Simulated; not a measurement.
# Cr4O6, a composed functional +U: a self-consistent calculation at fixed positions

Program: an electronic-structure code (development build), plane waves with its own PAW datasets. The cell is strained, with displaced atoms. It was generated, and needn't be a real material.

## Input

Lengths are in Å, energies in eV and positions fractional. Keys for the starting density, mixing and convergence are left out.

```yaml
crystal:
  lattice:
    - [4.717271, -0.095136, -0.029784]
    - [-2.413587, 1.40013, 4.359604]
    - [2.441026, -4.068758, -0.026307]
  atoms:
    - { symbol: Cr, position: [0.318052, 0.045857, 0.37508] }
    - { symbol: Cr, position: [0.135425, 0.455605, 0.187779] }
    - { symbol: Cr, position: [0.646658, 0.9443, 0.662491] }
    - { symbol: Cr, position: [0.831573, 0.547546, 0.876646] }
    - { symbol: O, position: [0.575953, 0.712312, 0.262157] }
    - { symbol: O, position: [0.255315, 0.730032, 0.936128] }
    - { symbol: O, position: [0.897014, 0.732169, 0.580963] }
    - { symbol: O, position: [0.479044, 0.255014, 0.734902] }
    - { symbol: O, position: [0.719099, 0.245378, 0.100585] }
    - { symbol: O, position: [0.085137, 0.275321, 0.451909] }
kpoints:
  mp_grid: { grid: [5, 4, 5], shift: [0.0, 0.5, 0.0] }
magnetization:
  spin_polarized: false
scf:
  occupations: { method: fermi_dirac }
  lower_state_search: "off"
hamiltonian:
  pseudopotentials: { kind: paw }
  xc: { exchange: r2scan, correlation: pbe }
  hubbard:
    projectors: all-electron-ortho-atomic
    sites: [{ species: Cr, l: d, u_eff: 4.12 }]
total_charge: 1
basis:
  ecutwfc: 500
```

## Result

- Free energy: -16940.5476 eV per cell, -1694.0548 eV per atom (its zero depends on the PAW datasets)
- Energy extrapolated to zero smearing: -16940.4833 eV per cell
- Valence electrons: 91
- k-points at the start of the run: 50
- Spin: not polarised

Electrons near each atom are the smooth valence density's integral over a sphere (radii in Å: Cr 1.40, O 0.95). The spheres may overlap, only waves up to 11 Å⁻¹ are summed, and the values aren't ionic charges.

| Atom | Electrons |
|---|---|
| Cr 1 | 14.92 |
| Cr 2 | 14.86 |
| Cr 3 | 15.21 |
| Cr 4 | 15.61 |
| O 5 | 6.00 |
| O 6 | 5.92 |
| O 7 | 5.95 |
| O 8 | 5.92 |
| O 9 | 5.90 |
| O 10 | 5.96 |

Eigenvalues of the Hubbard occupation matrices (for one spin):

- Cr 1 3d: 0.14 0.21 0.29 0.62 0.94
- Cr 2 3d: 0.15 0.22 0.26 0.67 0.91
- Cr 3 3d: 0.16 0.25 0.31 0.51 0.95
- Cr 4 3d: 0.21 0.26 0.36 0.40 0.94

Long-wave Fourier components of the smooth valence density, as its integral over the cell times exp(-iG·r), in electrons:

| h k l | d, Å | Re | Im |
|---|---|---|---|
| 0 1 0 | 4.341 | -3.55 | 0.65 |
| 1 -1 1 | 3.961 | -2.17 | -1.77 |
| 0 0 1 | 3.834 | -2.78 | -0.89 |
| 1 0 0 | 3.812 | -0.87 | 2.02 |
| 1 0 1 | 3.472 | -16.3 | 0.45 |
| 0 1 -1 | 3.428 | -12.7 | -1.91 |
| 1 -1 0 | 3.418 | -12.0 | -1.92 |
| 1 -2 1 | 2.576 | -26.5 | 4.18 |
| 0 1 1 | 2.523 | -24.4 | 5.12 |
| 1 1 0 | 2.514 | -23.6 | -1.76 |
| 1 -1 2 | 2.371 | 18.8 | -4.37 |
| 2 -1 1 | 2.357 | 19.8 | 3.42 |
| 1 0 -1 | 2.290 | 19.0 | 6.73 |
| 1 1 1 | 2.191 | 2.13 | 0.45 |

This state isn't known to be the ground state.
